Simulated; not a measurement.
# Os2As2Sm, PBE: a self-consistent calculation at fixed positions

Program: an electronic-structure code (development build), plane waves with its own PAW datasets. The cell is a known structure type with other elements put in, then strained and with its atoms displaced. It was generated, and needn't be a real material.

## Input

Lengths are in Å, energies in eV and positions fractional. Keys for the starting density, mixing and convergence are left out.

```yaml
crystal:
  lattice:
    - [-0.033379, 4.368599, 0.025517]
    - [4.444621, -0.033379, 0.002413]
    - [2.202768, 2.137437, -5.074643]
  atoms:
    - { symbol: Os, position: [0.744867, 0.251377, 0.508674] }
    - { symbol: Os, position: [0.245172, 0.728667, 0.505404] }
    - { symbol: As, position: [0.386677, 0.365516, 0.244577] }
    - { symbol: As, position: [0.621312, 0.628233, 0.763558] }
    - { symbol: Sm, position: [0.994597, 0.007634, 0.002338] }
kpoints:
  mp_grid: { grid: [5, 5, 4], shift: [0.5, 0.5, 0.0] }
magnetization:
  spin_polarized: false
scf:
  occupations: { method: fermi_dirac }
  lower_state_search: "off"
hamiltonian:
  pseudopotentials: { kind: paw }
  xc: pbe
basis:
  ecutwfc: 420
```

## Result

- Free energy: -40722.6391 eV per cell, -8144.5278 eV per atom (its zero depends on the PAW datasets)
- Energy extrapolated to zero smearing: -40722.2350 eV per cell
- Valence electrons: 78
- k-points at the start of the run: 51
- Spin: not polarised

Electrons near each atom are the smooth valence density's integral over a sphere (radii in Å: Os 1.40, As 1.40, Sm 1.40). The spheres may overlap, only waves up to 11 Å⁻¹ are summed, and the values aren't ionic charges.

| Atom | Electrons |
|---|---|
| Os 1 | 14.77 |
| Os 2 | 14.77 |
| As 3 | 14.36 |
| As 4 | 14.39 |
| Sm 5 | 13.65 |

Long-wave Fourier components of the smooth valence density, as its integral over the cell times exp(-iG·r), in electrons:

| h k l | d, Å | Re | Im |
|---|---|---|---|
| 0 0 1 | 5.088 | -12.0 | 0.93 |
| 0 1 0 | 4.075 | -6.60 | -0.96 |
| 0 1 1 | 4.071 | -5.28 | -0.56 |
| 1 0 0 | 4.031 | -6.41 | 0.81 |
| 1 0 1 | 3.997 | -5.99 | 1.06 |
| 1 -1 0 | 3.139 | 10.5 | 0.43 |
| 1 1 1 | 3.092 | 10.6 | -1.84 |
| 0 1 -1 | 2.698 | 21.6 | 0.43 |
| 0 1 2 | 2.695 | 17.1 | -0.90 |
| 1 0 -1 | 2.695 | 19.5 | 0.40 |
| 1 -1 -1 | 2.681 | 26.3 | 0.90 |
| 1 0 2 | 2.664 | 19.9 | -0.90 |
| 1 -1 1 | 2.663 | 22.8 | -0.64 |
| 1 1 0 | 2.653 | 23.4 | 1.39 |

This state isn't known to be the ground state.
